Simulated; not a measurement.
# TbSe2Rb, a composed functional: a self-consistent calculation at fixed positions

Program: an electronic-structure code (development build), plane waves with its own PAW datasets. The cell is a known structure type with other elements put in, at an estimated volume. It was generated, and needn't be a real material.

## Input

Lengths are in Å, energies in eV and positions fractional. Keys for the starting density, mixing and convergence are left out.

```yaml
crystal:
  lattice:
    - [2.094857, 3.628396, 0.0]
    - [-2.094857, 3.628396, 0.0]
    - [-2.094857, 1.209462, 7.829704]
  atoms:
    - { symbol: Tb, position: [0.5, 0.0, 0.5] }
    - { symbol: Se, position: [0.2315, 0.537, 0.6945] }
    - { symbol: Se, position: [0.7685, 0.463, 0.3055] }
    - { symbol: Rb, position: [0.0, 0.0, 0.0] }
kpoints:
  mp_grid: { grid: [5, 5, 3], shift: [0.0, 0.5, 0.0] }
magnetization:
  spin_polarized: false
scf:
  occupations: { method: fermi_dirac }
  lower_state_search: "off"
hamiltonian:
  pseudopotentials: { kind: paw }
  xc:
    exchange: { pbe: { weight: 1.0, kappa: 0.615, mu: 0.1433 } }
    correlation: pbe
basis:
  ecutwfc: 420
```

## Result

- Free energy: -23923.0023 eV per cell, -5980.7506 eV per atom (its zero depends on the PAW datasets)
- Energy extrapolated to zero smearing: -23922.5923 eV per cell
- Valence electrons: 60
- k-points at the start of the run: 24
- Spin: not polarised

Electrons near each atom are the smooth valence density's integral over a sphere (radii in Å: Tb 1.40, Se 1.40, Rb 1.40). The spheres may overlap, only waves up to 11 Å⁻¹ are summed, and the values aren't ionic charges.

| Atom | Electrons |
|---|---|
| Tb 1 | 16.83 |
| Se 2 | 15.07 |
| Se 3 | 15.07 |
| Rb 4 | 7.45 |

Long-wave Fourier components of the smooth valence density, as its integral over the cell times exp(-iG·r), in electrons:

| h k l | d, Å | Re | Im |
|---|---|---|---|
| 0 0 1 | 7.830 | -19.9 | 0.00 |
| 0 0 2 | 3.915 | -0.25 | 0.00 |
| 0 1 1 | 3.586 | -5.14 | 0.00 |
| 1 0 0 | 3.586 | -5.14 | 0.00 |
| 1 1 0 | 3.586 | -5.14 | 0.00 |
| 0 1 0 | 3.467 | -5.46 | 0.00 |
| 1 0 -1 | 3.467 | -5.46 | 0.00 |
| 1 1 1 | 3.467 | -5.46 | 0.00 |
| 0 1 2 | 3.087 | 36.1 | 0.00 |
| 1 0 1 | 3.087 | 36.1 | 0.00 |
| 1 1 -1 | 3.087 | 36.1 | 0.00 |
| 0 1 -1 | 2.872 | 4.33 | 0.00 |
| 1 0 -2 | 2.872 | 4.33 | 0.00 |
| 1 1 2 | 2.872 | 4.33 | 0.00 |

This state isn't known to be the ground state.
